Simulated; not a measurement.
# LiBC4N4, a composed functional: a self-consistent calculation at fixed positions

Program: an electronic-structure code (development build), plane waves with its own PAW datasets. The cell is a known structure type with other elements put in, then strained and with its atoms displaced. It was generated, and needn't be a real material.

## Input

Lengths are in Å, energies in eV and positions fractional. Keys for the starting density, mixing and convergence are left out.

```yaml
crystal:
  lattice:
    - [5.496598, -0.002673, 0.022931]
    - [-0.002673, 5.517871, 0.012021]
    - [0.022931, 0.012021, 5.528715]
  atoms:
    - { symbol: Li, position: [0.501813, 0.496772, 0.50199] }
    - { symbol: B, position: [0.994986, 0.003512, 0.002054] }
    - { symbol: C, position: [0.837334, 0.161316, 0.169506] }
    - { symbol: C, position: [0.16555, 0.162617, 0.826553] }
    - { symbol: C, position: [0.169394, 0.837349, 0.162724] }
    - { symbol: C, position: [0.831027, 0.834553, 0.831657] }
    - { symbol: "N", position: [0.711838, 0.282014, 0.287924] }
    - { symbol: "N", position: [0.285624, 0.287128, 0.70936] }
    - { symbol: "N", position: [0.289812, 0.708991, 0.286413] }
    - { symbol: "N", position: [0.706759, 0.712504, 0.709934] }
kpoints:
  mp_grid: { grid: [2, 2, 2], shift: [0, 0, 0] }
magnetization:
  spin_polarized: false
scf:
  occupations: { method: fermi_dirac }
hamiltonian:
  pseudopotentials: { kind: paw }
  xc: { exchange: pbe, correlation: pbe, exx: { coeff: 0.123 } }
basis:
  ecutwfc: 420
```

## Result

The hybrid ran on the mesh above. Its free energy and density were then corrected to a 4×3×3 mesh, by adding the change that a PBE run showed between the two meshes.

- Free energy: -2900.2743 eV per cell, -290.0274 eV per atom (its zero depends on the PAW datasets)
- Valence electrons: 42
- k-points at the start of the run: 8
- Spin: not polarised

Electrons near each atom are the smooth valence density's integral over a sphere (radii in Å: Li 1.40, B 1.15, C 1.06, N 1.02). The spheres may overlap, only waves up to 11 Å⁻¹ are summed, and the values aren't ionic charges.

| Atom | Electrons |
|---|---|
| Li 1 | 3.33 |
| B 2 | 3.96 |
| C 3 | 4.79 |
| C 4 | 4.78 |
| C 5 | 4.62 |
| C 6 | 4.65 |
| N 7 | 5.28 |
| N 8 | 5.32 |
| N 9 | 5.21 |
| N 10 | 5.24 |

Long-wave Fourier components of the smooth valence density, as its integral over the cell times exp(-iG·r), in electrons:

| h k l | d, Å | Re | Im |
|---|---|---|---|
| 0 0 1 | 5.529 | 1.94 | 0.06 |
| 0 1 0 | 5.518 | 2.53 | -0.12 |
| 1 0 0 | 5.497 | 2.02 | 0.01 |
| 1 0 1 | 3.914 | 7.71 | -0.07 |
| 0 1 1 | 3.914 | 7.62 | 0.14 |
| 0 1 -1 | 3.897 | 7.72 | 0.33 |
| 1 -1 0 | 3.896 | 7.77 | 0.53 |
| 1 1 0 | 3.892 | 7.68 | -0.10 |
| 1 0 -1 | 3.882 | 7.52 | 0.04 |
| 1 1 1 | 3.196 | 1.14 | -19.2 |
| 1 -1 1 | 3.189 | 0.55 | 19.2 |
| 1 -1 -1 | 3.180 | 0.26 | -19.0 |
| 1 1 -1 | 3.169 | 0.48 | 19.0 |
| 0 0 2 | 2.764 | -12.2 | -0.43 |

This state isn't known to be the ground state.
